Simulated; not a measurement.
# Sn2Li4Au2, r2SCAN: a self-consistent calculation at fixed positions

Program: an electronic-structure code (development build), plane waves with its own PAW datasets. The cell is strained, with displaced atoms. It was generated, and needn't be a real material.

## Input

Lengths are in Å, energies in eV and positions fractional. Keys for the starting density, mixing and convergence are left out.

```yaml
crystal:
  lattice:
    - [-3.047926, 6.467087, 3.241497]
    - [3.222846, 0.075715, 3.264987]
    - [3.242409, 3.302709, 0.056152]
  atoms:
    - { symbol: Sn, position: [0.033249, 0.062362, 0.983114] }
    - { symbol: Sn, position: [0.534362, 0.502212, 0.96075] }
    - { symbol: Li, position: [0.2413, 0.804354, 0.46127] }
    - { symbol: Li, position: [0.730721, 0.275747, 0.473365] }
    - { symbol: Li, position: [0.144005, 0.331933, 0.299726] }
    - { symbol: Li, position: [0.62731, 0.864854, 0.286496] }
    - { symbol: Au, position: [0.36759, 0.122348, 0.751647] }
    - { symbol: Au, position: [0.873982, 0.646791, 0.733515] }
kpoints:
  mp_grid: { grid: [3, 5, 5], shift: [0.5, 0.5, 0.5] }
magnetization:
  spin_polarized: false
scf:
  occupations: { method: cold, width: 0.1273 }
  lower_state_search: "off"
hamiltonian:
  pseudopotentials: { kind: paw }
  xc: r2scan
basis:
  ecutwfc: 500
```

## Result

- Free energy: -39228.0153 eV per cell, -4903.5019 eV per atom (its zero depends on the PAW datasets)
- Energy extrapolated to zero smearing: -39228.0169 eV per cell
- Valence electrons: 78
- k-points at the start of the run: 38
- Spin: not polarised

Electrons near each atom are the smooth valence density's integral over a sphere (radii in Å: Sn 1.40, Li 1.40, Au 1.40). The spheres may overlap, only waves up to 11 Å⁻¹ are summed, and the values aren't ionic charges.

| Atom | Electrons |
|---|---|
| Sn 1 | 12.45 |
| Sn 2 | 12.43 |
| Li 3 | 2.83 |
| Li 4 | 2.79 |
| Li 5 | 2.82 |
| Li 6 | 2.80 |
| Au 7 | 18.02 |
| Au 8 | 18.00 |

Long-wave Fourier components of the smooth valence density, as the integral over the cell of the density times exp(-iG·r), in electrons:

| h k l | d, Å | Re | Im |
|---|---|---|---|
| 1 0 0 | 7.340 | 0.14 | -0.60 |
| 1 0 1 | 3.922 | -0.94 | -1.76 |
| 0 1 1 | 3.917 | -0.98 | -4.83 |
| 0 1 0 | 3.890 | 1.62 | -2.55 |
| 1 1 1 | 3.806 | 15.2 | -28.4 |
| 0 0 1 | 3.719 | 12.4 | 26.0 |
| 1 -1 0 | 3.689 | 18.2 | -24.9 |
| 2 0 0 | 3.670 | 11.3 | 14.6 |
| 2 0 1 | 3.248 | -7.97 | -3.78 |
| 1 1 0 | 3.230 | -9.22 | -7.08 |
| 1 -1 -1 | 3.187 | -8.33 | -3.70 |
| 2 1 1 | 3.015 | -2.24 | -4.80 |
| 1 0 -1 | 2.926 | -0.54 | -0.20 |
| 2 -1 0 | 2.911 | 1.47 | 2.96 |

This state isn't known to be the ground state.
